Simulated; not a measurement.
# Zr4H4Hf, a composed functional: a self-consistent calculation at fixed positions

Program: an electronic-structure code (development build), plane waves with its own PAW datasets. The cell is a crystal's, with a point defect. It was generated, and needn't be a real material.

## Input

Lengths are in Å, energies in eV and positions fractional. Keys for the starting density, mixing and convergence are left out.

```yaml
crystal:
  lattice:
    - [4.877128, -0.017822, 0.10238]
    - [-0.017822, 4.983221, -0.004923]
    - [0.110461, -0.005311, 5.338321]
  atoms:
    - { symbol: Zr, position: [0.25427, 0.182036, 0.248704] }
    - { symbol: Zr, position: [0.239146, 0.773624, 0.744136] }
    - { symbol: Zr, position: [0.777996, 0.716565, 0.201903] }
    - { symbol: Zr, position: [0.753142, 0.217435, 0.703106] }
    - { symbol: H, position: [0.990279, 0.002189, 0.992933] }
    - { symbol: H, position: [0.44755, 0.466633, 0.50408] }
    - { symbol: H, position: [0.023738, 0.959508, 0.51162] }
    - { symbol: H, position: [0.479624, 0.500995, 0.019394] }
    - { symbol: Hf, position: [0.233642, 0.281926, 0.714853] }
kpoints:
  mp_grid: { grid: [2, 2, 2], shift: [0, 0, 0] }
magnetization:
  spin_polarized: false
scf:
  occupations: { method: fermi_dirac }
hamiltonian:
  pseudopotentials: { kind: paw }
  xc: { preset: r2scan0, exx: 0.323 }
basis:
  ecutwfc: 500
```

## Result

The hybrid ran on the mesh above. Its free energy and density were then corrected to a 4×4×4 mesh, by adding the change that an r2SCAN run showed between the two meshes.

- Free energy: -32564.0149 eV per cell, -3618.2239 eV per atom (its zero depends on the PAW datasets)
- Valence electrons: 78
- k-points at the start of the run: 8
- Spin: not polarised

Electrons near each atom are the smooth valence density's integral over a sphere (radii in Å: Zr 1.40, H 0.66, Hf 1.40). The spheres may overlap, only waves up to 11 Å⁻¹ are summed, and the values aren't ionic charges.

| Atom | Electrons |
|---|---|
| Zr 1 | 10.12 |
| Zr 2 | 10.35 |
| Zr 3 | 9.71 |
| Zr 4 | 10.32 |
| H 5 | 0.72 |
| H 6 | 0.75 |
| H 7 | 0.74 |
| H 8 | 0.67 |
| Hf 9 | 25.21 |

Long-wave Fourier components of the smooth valence density, as its integral over the cell times exp(-iG·r), in electrons:

| h k l | d, Å | Re | Im |
|---|---|---|---|
| 0 0 1 | 5.335 | -5.19 | 22.2 |
| 0 1 0 | 4.983 | 0.70 | -21.1 |
| 1 0 0 | 4.874 | 4.44 | -22.7 |
| 1 0 1 | 3.675 | 18.7 | 6.60 |
| 0 1 -1 | 3.645 | -18.5 | 10.9 |
| 0 1 1 | 3.638 | 18.4 | 5.30 |
| 1 0 -1 | 3.526 | -18.7 | 3.04 |
| 1 -1 0 | 3.497 | 20.0 | 0.09 |
| 1 1 0 | 3.472 | -15.8 | 0.22 |
| 1 -1 1 | 2.967 | -9.60 | -6.89 |
| 1 1 1 | 2.949 | -4.25 | 3.75 |
| 1 -1 -1 | 2.884 | 9.07 | 2.82 |
| 1 1 -1 | 2.873 | 4.80 | -5.49 |
| 0 0 2 | 2.667 | -30.6 | -13.4 |

This state isn't known to be the ground state.
